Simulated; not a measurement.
# In4Ag8Tm4, PBE: a self-consistent calculation at fixed positions

Program: an electronic-structure code (development build), plane waves with its own PAW datasets. The cell is strained, with displaced atoms. It was generated, and needn't be a real material.

## Input

Lengths are in Å, energies in eV and positions fractional. Keys for the starting density, mixing and convergence are left out.

```yaml
crystal:
  lattice:
    - [-6.825152, 0.024567, 0.151805]
    - [-0.151805, -0.096059, 6.988204]
    - [3.463912, 6.830493, -3.666064]
  atoms:
    - { symbol: In, position: [0.978482, 0.040193, 0.025322] }
    - { symbol: In, position: [0.487239, 0.535512, 0.032876] }
    - { symbol: In, position: [0.685099, 0.23605, 0.432762] }
    - { symbol: In, position: [0.275486, 0.746202, 0.501524] }
    - { symbol: Ag, position: [0.836784, 0.358691, 0.245495] }
    - { symbol: Ag, position: [0.368839, 0.836192, 0.213136] }
    - { symbol: Ag, position: [0.632073, 0.600518, 0.756041] }
    - { symbol: Ag, position: [0.133202, 0.156246, 0.762931] }
    - { symbol: Ag, position: [0.599118, 0.12301, 0.746747] }
    - { symbol: Ag, position: [0.107046, 0.621684, 0.759347] }
    - { symbol: Ag, position: [0.822885, 0.835303, 0.248001] }
    - { symbol: Ag, position: [0.345805, 0.39204, 0.222239] }
    - { symbol: Tm, position: [0.718877, 0.739556, 0.508064] }
    - { symbol: Tm, position: [0.239468, 0.236828, 0.491191] }
    - { symbol: Tm, position: [0.03153, 0.497968, 0.999397] }
    - { symbol: Tm, position: [0.537992, 0.025162, 0.984117] }
kpoints:
  mp_grid: { grid: [3, 3, 3], shift: [0.5, 0.5, 0.5] }
magnetization:
  spin_polarized: false
scf:
  occupations: { method: fermi_dirac }
  lower_state_search: "off"
hamiltonian:
  pseudopotentials: { kind: paw }
  xc: pbe
basis:
  ecutwfc: 420
```

## Result

- Free energy: -134761.5809 eV per cell, -8422.5988 eV per atom (its zero depends on the PAW datasets)
- Energy extrapolated to zero smearing: -134760.7763 eV per cell
- Valence electrons: 296
- k-points at the start of the run: 14
- Spin: not polarised

Electrons near each atom are the smooth valence density's integral over a sphere (radii in Å: In 1.40, Ag 1.40, Tm 1.40). The spheres may overlap, only waves up to 11 Å⁻¹ are summed, and the values aren't ionic charges.

| Atom | Electrons |
|---|---|
| In 1 | 11.56 |
| In 2 | 11.86 |
| In 3 | 11.58 |
| In 4 | 11.53 |
| Ag 5 | 18.32 |
| Ag 6 | 18.37 |
| Ag 7 | 18.12 |
| Ag 8 | 18.14 |
| Ag 9 | 18.21 |
| Ag 10 | 18.08 |
| Ag 11 | 18.18 |
| Ag 12 | 18.36 |
| Tm 13 | 20.99 |
| Tm 14 | 20.89 |
| Tm 15 | 21.14 |
| Tm 16 | 21.12 |

Long-wave Fourier components of the smooth valence density, as its integral over the cell times exp(-iG·r), in electrons:

| h k l | d, Å | Re | Im |
|---|---|---|---|
| 0 0 1 | 6.793 | 11.1 | -6.04 |
| 0 1 -1 | 6.281 | -5.40 | -7.53 |
| 0 1 0 | 6.139 | -10.2 | -2.60 |
| 1 0 0 | 6.115 | -14.2 | 2.87 |
| 1 0 -1 | 6.075 | 0.05 | -6.55 |
| 1 1 -1 | 4.990 | 3.40 | 27.2 |
| 1 -1 0 | 4.774 | -0.71 | 15.6 |
| 1 1 -2 | 4.049 | -25.1 | 8.91 |
| 1 1 0 | 3.994 | -40.7 | 2.96 |
| 1 -1 1 | 3.953 | -26.8 | 9.95 |
| 1 -1 -1 | 3.861 | -47.0 | 13.4 |
| 0 1 -2 | 3.849 | -3.45 | -5.13 |
| 1 0 1 | 3.787 | 10.4 | 0.80 |
| 1 0 -2 | 3.759 | 6.81 | -11.3 |

This state isn't known to be the ground state.
